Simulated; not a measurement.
# SnF3, revPBE: a self-consistent calculation at fixed positions

Program: an electronic-structure code (development build), plane waves with its own PAW datasets. The system is an isolated atom, molecule or cluster in a periodic box.

## Input

Lengths are in Å, energies in eV and positions fractional. Keys for the starting density, mixing and convergence are left out.

```yaml
crystal:
  lattice:
    - [12.606197, 0.0, 0.0]
    - [0.0, 11.748083, 0.0]
    - [0.0, 0.0, 12.3054]
  atoms:
    - { symbol: Sn, position: [0.506047491, 0.551229638, 0.494712724] }
    - { symbol: F, position: [0.613323388, 0.585079392, 0.603871336] }
    - { symbol: F, position: [0.450953959, 0.414920608, 0.584103693] }
    - { symbol: F, position: [0.386676612, 0.54423437, 0.396128664] }
kpoints:
  mp_grid: { grid: [1, 1, 1], shift: [0.0, 0.0, 0.0] }
magnetization:
  spin_polarized: false
scf:
  occupations: { method: gaussian, width: 0.0792 }
  lower_state_search: "off"
hamiltonian:
  pseudopotentials: { kind: paw }
  xc: revpbe
basis:
  ecutwfc: 420
```

## Result

- Free energy: -8458.3963 eV per cell, -2114.5991 eV per atom (its zero depends on the PAW datasets)
- Energy extrapolated to zero smearing: -8458.3739 eV per cell
- Valence electrons: 35
- k-points at the start of the run: 1
- Spin: not polarised

Electrons near each atom are the smooth valence density's integral over a sphere (radii in Å: Sn 1.40, F 0.96). The spheres may overlap, only waves up to 11 Å⁻¹ are summed, and the values aren't ionic charges.

| Atom | Electrons |
|---|---|
| Sn 1 | 12.36 |
| F 2 | 6.65 |
| F 3 | 6.63 |
| F 4 | 6.66 |

Long-wave Fourier components of the smooth valence density, as its integral over the cell times exp(-iG·r), in electrons:

| h k l | d, Å | Re | Im |
|---|---|---|---|
| 1 0 0 | 12.606 | -30.3 | -1.70 |
| 0 0 1 | 12.305 | -30.2 | 3.21 |
| 0 1 0 | 11.748 | -31.1 | 5.90 |
| 1 0 1 | 8.806 | 21.9 | -1.61 |
| 1 0 -1 | 8.806 | 31.0 | 4.36 |
| 1 1 0 | 8.595 | 24.6 | -2.70 |
| 1 -1 0 | 8.595 | 29.4 | 6.44 |
| 0 1 1 | 8.497 | 27.9 | -7.34 |
| 0 1 -1 | 8.497 | 25.9 | -2.85 |
| 1 1 1 | 7.046 | -18.7 | 2.02 |
| 1 1 -1 | 7.046 | -24.6 | 3.08 |
| 1 -1 1 | 7.046 | -20.4 | -0.67 |
| 1 -1 -1 | 7.046 | -30.8 | -10.4 |
| 2 0 0 | 6.303 | 19.0 | 3.06 |

This state isn't known to be the ground state.
